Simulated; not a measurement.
# U, PBE: a self-consistent calculation at fixed positions

Program: an electronic-structure code (development build), plane waves with its own PAW datasets. The cell is a known structure type with other elements put in, at an estimated volume. It was generated, and needn't be a real material.

## Input

Lengths are in Å, energies in eV and positions fractional. Keys for the starting density, mixing and convergence are left out.

```yaml
crystal:
  lattice:
    - [0.0, 2.265528, 2.265528]
    - [2.265528, 0.0, 2.265528]
    - [2.265528, 2.265528, 0.0]
  atoms:
    - { symbol: U, position: [0.0, 0.0, 0.0] }
kpoints:
  mp_grid: { grid: [7, 7, 7], shift: [0.0, 0.0, 0.0] }
magnetization:
  spin_polarized: false
scf:
  occupations: { method: fermi_dirac }
  lower_state_search: "off"
hamiltonian:
  pseudopotentials: { kind: paw }
  xc: pbe
basis:
  ecutwfc: 420
```

## Result

- Free energy: -14090.1655 eV per cell, -14090.1655 eV per atom (its zero depends on the PAW datasets)
- Energy extrapolated to zero smearing: -14090.0928 eV per cell
- Valence electrons: 14
- k-points at the start of the run: 20
- Spin: not polarised

Electrons near each atom are the smooth valence density's integral over a sphere (radii in Å: U 1.40). The spheres may overlap, only waves up to 11 Å⁻¹ are summed, and the values aren't ionic charges.

| Atom | Electrons |
|---|---|
| U 1 | 11.24 |

Long-wave Fourier components of the smooth valence density, as the integral over the cell of the density times exp(-iG·r), in electrons:

| h k l | d, Å | Re | Im |
|---|---|---|---|
| 0 0 1 | 2.616 | 4.16 | 0.00 |
| 0 1 0 | 2.616 | 4.16 | 0.00 |
| 1 0 0 | 2.616 | 4.16 | 0.00 |
| 1 1 1 | 2.616 | 4.16 | 0.00 |
| 0 1 1 | 2.265 | 2.89 | 0.00 |
| 1 0 1 | 2.265 | 2.89 | 0.00 |
| 1 1 0 | 2.265 | 2.89 | 0.00 |
| 1 2 1 | 1.602 | 0.63 | 0.00 |
| 2 1 1 | 1.602 | 0.63 | 0.00 |
| 0 1 -1 | 1.602 | 0.63 | 0.00 |
| 1 0 -1 | 1.602 | 0.63 | 0.00 |
| 1 1 2 | 1.602 | 0.63 | 0.00 |
| 1 -1 0 | 1.602 | 0.63 | 0.00 |
| 1 2 2 | 1.366 | -0.08 | 0.00 |

This state isn't known to be the ground state.
